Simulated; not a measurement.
# Ir8Mg4, a composed functional: a self-consistent calculation at fixed positions

Program: an electronic-structure code (development build), plane waves with its own PAW datasets. The cell is strained, with displaced atoms. It was generated, and needn't be a real material.

## Input

Lengths are in Å, energies in eV and positions fractional. Keys for the starting density, mixing and convergence are left out.

```yaml
crystal:
  lattice:
    - [5.184281, 0.130884, 0.047308]
    - [-2.478791, 4.44375, 0.020117]
    - [0.076742, 0.081989, 8.388187]
  atoms:
    - { symbol: Ir, position: [0.002177, 0.049087, 0.992816] }
    - { symbol: Ir, position: [0.950063, 0.904768, 0.513193] }
    - { symbol: Ir, position: [0.822421, 0.610462, 0.241908] }
    - { symbol: Ir, position: [0.213776, 0.826552, 0.721296] }
    - { symbol: Ir, position: [0.339153, 0.217076, 0.232499] }
    - { symbol: Ir, position: [0.155611, 0.350263, 0.751506] }
    - { symbol: Ir, position: [0.867799, 0.205228, 0.244651] }
    - { symbol: Ir, position: [0.65547, 0.766885, 0.733986] }
    - { symbol: Mg, position: [0.333651, 0.706952, 0.038279] }
    - { symbol: Mg, position: [0.699698, 0.280845, 0.585689] }
    - { symbol: Mg, position: [0.353215, 0.693068, 0.384207] }
    - { symbol: Mg, position: [0.663746, 0.304746, 0.981598] }
kpoints:
  mp_grid: { grid: [4, 4, 2], shift: [0.0, 0.5, 0.0] }
magnetization:
  spin_polarized: false
scf:
  occupations: { method: fermi_dirac }
  lower_state_search: "off"
hamiltonian:
  pseudopotentials: { kind: paw }
  xc:
    exchange: { pbe: { weight: 1.0, kappa: 1.205, mu: 0.2418 } }
    correlation: { pbe: { weight: 1.0, beta: 0.0625 } }
basis:
  ecutwfc: 420
```

## Result

- Free energy: -103576.6968 eV per cell, -8631.3914 eV per atom (its zero depends on the PAW datasets)
- Energy extrapolated to zero smearing: -103576.5532 eV per cell
- Valence electrons: 176
- k-points at the start of the run: 16
- Spin: not polarised

Electrons near each atom are the smooth valence density's integral over a sphere (radii in Å: Ir 1.40, Mg 1.40). The spheres may overlap, only waves up to 11 Å⁻¹ are summed, and the values aren't ionic charges.

| Atom | Electrons |
|---|---|
| Ir 1 | 16.21 |
| Ir 2 | 16.33 |
| Ir 3 | 16.53 |
| Ir 4 | 16.45 |
| Ir 5 | 16.35 |
| Ir 6 | 16.38 |
| Ir 7 | 16.62 |
| Ir 8 | 16.42 |
| Mg 9 | 9.03 |
| Mg 10 | 9.11 |
| Mg 11 | 9.05 |
| Mg 12 | 9.28 |

Long-wave Fourier components of the smooth valence density, as its integral over the cell times exp(-iG·r), in electrons:

| h k l | d, Å | Re | Im |
|---|---|---|---|
| 0 0 1 | 8.386 | 2.22 | -0.76 |
| 1 0 0 | 4.590 | 20.7 | 2.69 |
| 0 1 0 | 4.504 | 9.99 | 0.14 |
| 1 -1 0 | 4.396 | 12.7 | 4.13 |
| 0 0 2 | 4.193 | -29.9 | -13.7 |
| 1 0 1 | 4.070 | 9.57 | -5.45 |
| 0 1 1 | 4.000 | -19.0 | -8.43 |
| 1 0 -1 | 3.985 | -12.4 | -4.40 |
| 0 1 -1 | 3.937 | 16.7 | -19.9 |
| 1 -1 1 | 3.902 | -12.4 | 4.81 |
| 1 -1 -1 | 3.884 | 13.2 | 3.70 |
| 1 0 2 | 3.135 | 9.31 | 5.97 |
| 0 1 2 | 3.098 | 12.8 | -0.84 |
| 1 0 -2 | 3.058 | -2.71 | 8.82 |

This state isn't known to be the ground state.
